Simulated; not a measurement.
# BSnLu3, r2SCAN: a self-consistent calculation at fixed positions

Program: an electronic-structure code (development build), plane waves with its own PAW datasets. The cell is a known structure type with other elements put in, at an estimated volume, with no exact symmetry. It was generated, and needn't be a real material.

## Input

Lengths are in Å, energies in eV and positions fractional. Keys for the starting density, mixing and convergence are left out.

```yaml
crystal:
  lattice:
    - [4.89524252, 0.09565498, 0.00541884]
    - [0.09565498, 4.84448675, 0.11282899]
    - [0.00541884, 0.11282899, 4.81859653]
  atoms:
    - { symbol: B, position: [0.47704, 0.530984, 0.511678] }
    - { symbol: Sn, position: [0.007212, 0.986997, 0.999182] }
    - { symbol: Lu, position: [0.996145, 0.448613, 0.464449] }
    - { symbol: Lu, position: [0.546777, 0.026316, 0.550502] }
    - { symbol: Lu, position: [0.500788, 0.53311, 0.949991] }
kpoints:
  mp_grid: { grid: [4, 4, 4], shift: [0.5, 0.5, 0.0] }
magnetization:
  spin_polarized: false
scf:
  occupations: { method: fermi_dirac, width: 0.0269 }
  lower_state_search: "off"
hamiltonian:
  pseudopotentials: { kind: paw }
  xc: r2scan
basis:
  ecutwfc: 500
```

## Result

- Free energy: -50428.0657 eV per cell, -10085.6131 eV per atom (its zero depends on the PAW datasets)
- Energy extrapolated to zero smearing: -50428.0648 eV per cell
- Valence electrons: 92
- k-points at the start of the run: 32
- Spin: not polarised

Electrons near each atom are the smooth valence density's integral over a sphere (radii in Å: B 1.15, Sn 1.40, Lu 1.40). The spheres may overlap, only waves up to 11 Å⁻¹ are summed, and the values aren't ionic charges.

| Atom | Electrons |
|---|---|
| B 1 | 3.01 |
| Sn 2 | 12.31 |
| Lu 3 | 22.91 |
| Lu 4 | 22.98 |
| Lu 5 | 23.08 |

Long-wave Fourier components of the smooth valence density, as its integral over the cell times exp(-iG·r), in electrons:

| h k l | d, Å | Re | Im |
|---|---|---|---|
| 1 0 0 | 4.892 | -11.6 | 5.91 |
| 0 1 0 | 4.838 | -11.2 | -4.44 |
| 0 0 1 | 4.815 | -11.9 | 8.73 |
| 1 1 0 | 3.509 | -4.68 | -1.78 |
| 0 1 1 | 3.495 | -7.96 | 16.6 |
| 1 0 1 | 3.433 | -9.31 | -21.0 |
| 1 0 -1 | 3.430 | -6.14 | 9.85 |
| 1 -1 0 | 3.374 | -6.93 | 10.9 |
| 0 1 -1 | 3.336 | -4.89 | 8.65 |
| 1 1 1 | 2.884 | 49.2 | -0.49 |
| 1 -1 -1 | 2.806 | 53.3 | -8.53 |
| 1 1 -1 | 2.791 | 53.1 | -8.41 |
| 1 -1 1 | 2.723 | 50.9 | -1.39 |
| 2 0 0 | 2.446 | 49.9 | -8.09 |

This state isn't known to be the ground state.
